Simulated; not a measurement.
# Tl2S4Cr2, PBEsol with spin-orbit coupling: a self-consistent calculation at fixed positions

Program: an electronic-structure code (development build), plane waves with its own PAW datasets. The cell matches entry 1530653 of the Crystallography Open Database, at 1.043 times its volume per atom.

## Input

Lengths are in Å, energies in eV and positions fractional. Keys for the starting density, mixing and convergence are left out.

```yaml
crystal:
  lattice:
    - [1.79376337, -1.03563724, 14.81790502]
    - [-1.79376337, 1.0356271, 7.40895251]
    - [1.79376337, 3.10689144, 0.0]
  atoms:
    - { symbol: Tl, position: [0.1667, 0.1667, 0.0] }
    - { symbol: Tl, position: [0.6667, 0.1667, 0.5] }
    - { symbol: S, position: [0.39, 0.39, 0.0] }
    - { symbol: S, position: [0.89, 0.39, 0.5] }
    - { symbol: Cr, position: [0.0, 0.0, 0.0], spin: 3, spin_axis: [0.11989, -0.06922, 0.99037] }
    - { symbol: Cr, position: [0.5, 0.0, 0.5], spin: 3, spin_axis: [0.11989, -0.06922, 0.99037] }
    - { symbol: S, position: [0.11, 0.61, 0.5] }
    - { symbol: S, position: [0.61, 0.61, 0.0] }
kpoints:
  mp_grid: { grid: [3, 6, 5], shift: [0.0, 0.0, 0.0] }
magnetization:
  noncollinear: true
  spin_orbit: true
scf:
  occupations: { method: fermi_dirac }
hamiltonian:
  pseudopotentials: { kind: paw_fr }
  xc: pbesol
basis:
  ecutwfc: 420
```

## Result

- Free energy: -32903.8248 eV per cell, -4112.9781 eV per atom (its zero depends on the PAW datasets)
- Energy extrapolated to zero smearing: -32903.7897 eV per cell
- Valence electrons: 78
- k-points at the start of the run: 90
- Spin: spinor wavefunctions
- Total spin moment of the cell: about (1.5, -0.9, 5.6) μB

Electrons near each atom are the smooth valence density's integral over a sphere (radii in Å: Tl 1.40, S 1.32, Cr 1.40). The spheres may overlap, only waves up to 11 Å⁻¹ are summed, and the values aren't ionic charges. The spin moments are the program's own, under a smooth weight round each atom that overlaps its neighbours', so an atom can show some of a neighbour's spin and they needn't add up to the total.

| Atom | Electrons | Spin moment (x, y, z), μB |
|---|---|---|
| Tl 1 | 11.17 | 0.00, 0.00, 0.01 |
| Tl 2 | 11.17 | 0.00, 0.00, 0.01 |
| S 3 | 5.34 | 0.00, 0.00, 0.01 |
| S 4 | 5.34 | 0.00, 0.00, 0.01 |
| Cr 5 | 13.38 | 0.67, -0.39, 2.49 |
| Cr 6 | 13.38 | 0.67, -0.39, 2.49 |
| S 7 | 5.35 | 0.00, 0.00, 0.01 |
| S 8 | 5.35 | 0.00, 0.00, 0.01 |

Long-wave Fourier components of the smooth valence density, as its integral over the cell times exp(-iG·r), in electrons:

| h k l | d, Å | Re | Im |
|---|---|---|---|
| 2 1 0 | 7.409 | 13.0 | 0.02 |
| 4 2 0 | 3.704 | 30.1 | -0.02 |
| 1 0 -1 | 3.077 | 17.6 | -12.3 |
| 0 1 0 | 3.077 | 17.6 | -12.3 |
| 1 0 1 | 3.077 | 17.6 | -12.3 |
| 1 1 1 | 2.992 | 13.7 | -11.9 |
| 1 1 -1 | 2.992 | 13.7 | -11.9 |
| 2 0 0 | 2.992 | 13.7 | -11.9 |
| 3 1 -1 | 2.712 | 3.28 | 10.7 |
| 2 2 0 | 2.712 | 3.28 | 10.7 |
| 3 1 1 | 2.712 | 3.28 | 10.7 |
| 3 2 1 | 2.547 | 29.2 | 9.83 |
| 3 2 -1 | 2.547 | 29.2 | 9.83 |
| 4 1 0 | 2.547 | 29.2 | 9.83 |

This state isn't known to be the ground state.
